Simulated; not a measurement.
# NaSc5Sn4, a composed functional: a self-consistent calculation at fixed positions

Program: an electronic-structure code (development build), plane waves with its own PAW datasets. The cell is a known structure type with other elements put in, at an estimated volume. It was generated, and needn't be a real material.

## Input

Lengths are in Å, energies in eV and positions fractional. Keys for the starting density, mixing and convergence are left out.

```yaml
crystal:
  lattice:
    - [5.06637, 0.0, 0.0]
    - [-2.533185, 4.387606, 0.0]
    - [-2.533185, 1.462535, 11.373334]
  atoms:
    - { symbol: Na, position: [0.499, 0.501, 0.497] }
    - { symbol: Sc, position: [0.591, 0.409, 0.773] }
    - { symbol: Sc, position: [0.939, 0.061, 0.817] }
    - { symbol: Sn, position: [0.7673, 0.2327, 0.3019] }
    - { symbol: Sn, position: [0.6785, 0.3215, 0.0355] }
    - { symbol: Sc, position: [0.855, 0.145, 0.565] }
    - { symbol: Sn, position: [0.2213, 0.7787, 0.6639] }
    - { symbol: Sc, position: [0.06, 0.94, 0.18] }
    - { symbol: Sn, position: [0.3137, 0.6863, 0.9411] }
    - { symbol: Sc, position: [0.138, 0.862, 0.414] }
kpoints:
  mp_grid: { grid: [4, 4, 2], shift: [0.0, 0.0, 0.5] }
magnetization:
  spin_polarized: false
scf:
  occupations: { method: gaussian, width: 0.0695 }
  lower_state_search: "off"
hamiltonian:
  pseudopotentials: { kind: paw }
  xc: { exchange: r2scan, correlation: pbesol }
basis:
  ecutwfc: 500
```

## Result

- Free energy: -36401.1073 eV per cell, -3640.1107 eV per atom (its zero depends on the PAW datasets)
- Energy extrapolated to zero smearing: -36401.0897 eV per cell
- Valence electrons: 120
- k-points at the start of the run: 10
- Spin: not polarised

Electrons near each atom are the smooth valence density's integral over a sphere (radii in Å: Na 1.40, Sc 1.40, Sn 1.40). The spheres may overlap, only waves up to 11 Å⁻¹ are summed, and the values aren't ionic charges.

| Atom | Electrons |
|---|---|
| Na 1 | 8.44 |
| Sc 2 | 9.52 |
| Sc 3 | 9.52 |
| Sn 4 | 12.30 |
| Sn 5 | 12.24 |
| Sc 6 | 9.51 |
| Sn 7 | 12.34 |
| Sc 8 | 9.36 |
| Sn 9 | 12.21 |
| Sc 10 | 9.56 |

Long-wave Fourier components of the smooth valence density, as its integral over the cell times exp(-iG·r), in electrons:

| h k l | d, Å | Re | Im |
|---|---|---|---|
| 0 0 1 | 11.373 | -2.78 | 9.75 |
| 0 0 2 | 5.687 | 2.25 | 3.69 |
| 0 1 0 | 4.352 | 5.29 | -4.54 |
| 1 0 0 | 4.352 | 5.29 | 4.54 |
| 1 -1 -1 | 4.352 | 5.29 | -4.55 |
| 0 1 1 | 4.249 | -14.7 | -9.30 |
| 1 0 -1 | 4.249 | -14.7 | 9.30 |
| 1 -1 0 | 4.249 | -14.7 | -9.30 |
| 0 1 -1 | 3.902 | 2.99 | 4.59 |
| 1 0 1 | 3.902 | 2.99 | -4.59 |
| 1 -1 -2 | 3.902 | 2.98 | 4.59 |
| 0 0 3 | 3.791 | 3.22 | 0.62 |
| 1 0 -2 | 3.691 | -12.3 | -1.69 |
| 0 1 2 | 3.691 | -12.3 | 1.69 |

This state isn't known to be the ground state.
